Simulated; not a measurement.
# Pt4In4Sr4, PBE: a self-consistent calculation at fixed positions

Program: an electronic-structure code (development build), plane waves with its own PAW datasets. The cell is a known structure type with other elements put in, then strained and with its atoms displaced. It was generated, and needn't be a real material.

## Input

Lengths are in Å, energies in eV and positions fractional. Keys for the starting density, mixing and convergence are left out.

```yaml
crystal:
  lattice:
    - [7.331243, 0.024971, -0.100812]
    - [0.015383, 4.625403, 0.012953]
    - [-0.105493, 0.022003, 7.687142]
  atoms:
    - { symbol: Pt, position: [0.286597, 0.252415, 0.44499] }
    - { symbol: Pt, position: [0.242858, 0.814636, 0.913868] }
    - { symbol: Pt, position: [0.800255, 0.246769, 0.108488] }
    - { symbol: Pt, position: [0.724772, 0.735355, 0.562294] }
    - { symbol: In, position: [0.156189, 0.189975, 0.071197] }
    - { symbol: In, position: [0.305402, 0.845418, 0.576698] }
    - { symbol: In, position: [0.667692, 0.164201, 0.400165] }
    - { symbol: In, position: [0.789424, 0.697279, 0.919036] }
    - { symbol: Sr, position: [0.050067, 0.195177, 0.682936] }
    - { symbol: Sr, position: [0.46866, 0.789522, 0.191642] }
    - { symbol: Sr, position: [0.544524, 0.244391, 0.824141] }
    - { symbol: Sr, position: [0.996547, 0.774774, 0.33377] }
kpoints:
  mp_grid: { grid: [3, 4, 3], shift: [0.5, 0.0, 0.5] }
magnetization:
  spin_polarized: false
scf:
  occupations: { method: gaussian, width: 0.0252 }
  lower_state_search: "off"
hamiltonian:
  pseudopotentials: { kind: paw }
  xc: pbe
basis:
  ecutwfc: 420
```

## Result

- Free energy: -86659.0278 eV per cell, -7221.5856 eV per atom (its zero depends on the PAW datasets)
- Energy extrapolated to zero smearing: -86659.0252 eV per cell
- Valence electrons: 164
- k-points at the start of the run: 19
- Spin: not polarised

Electrons near each atom are the smooth valence density's integral over a sphere (radii in Å: Pt 1.40, In 1.40, Sr 1.40). The spheres may overlap, only waves up to 11 Å⁻¹ are summed, and the values aren't ionic charges.

| Atom | Electrons |
|---|---|
| Pt 1 | 17.46 |
| Pt 2 | 17.36 |
| Pt 3 | 17.21 |
| Pt 4 | 17.16 |
| In 5 | 12.00 |
| In 6 | 12.29 |
| In 7 | 11.95 |
| In 8 | 11.67 |
| Sr 9 | 8.40 |
| Sr 10 | 8.30 |
| Sr 11 | 8.23 |
| Sr 12 | 8.30 |

Long-wave Fourier components of the smooth valence density, as its integral over the cell times exp(-iG·r), in electrons:

| h k l | d, Å | Re | Im |
|---|---|---|---|
| 0 0 1 | 7.685 | -3.81 | -1.95 |
| 1 0 0 | 7.329 | -0.82 | -1.52 |
| 1 0 -1 | 5.378 | 5.86 | 3.75 |
| 1 0 1 | 5.232 | 18.8 | 0.11 |
| 0 1 0 | 4.625 | 21.2 | -1.25 |
| 0 1 1 | 3.973 | -21.7 | -2.66 |
| 0 1 -1 | 3.953 | 16.4 | -0.06 |
| 1 1 0 | 3.924 | -3.08 | -16.8 |
| 1 -1 0 | 3.899 | 0.65 | -10.1 |
| 0 0 2 | 3.842 | 31.9 | 1.20 |
| 2 0 0 | 3.664 | -48.7 | -1.80 |
| 1 1 -1 | 3.509 | 15.1 | -10.3 |
| 1 -1 -1 | 3.505 | -25.9 | -6.33 |
| 1 1 1 | 3.481 | 28.8 | -16.7 |

This state isn't known to be the ground state.
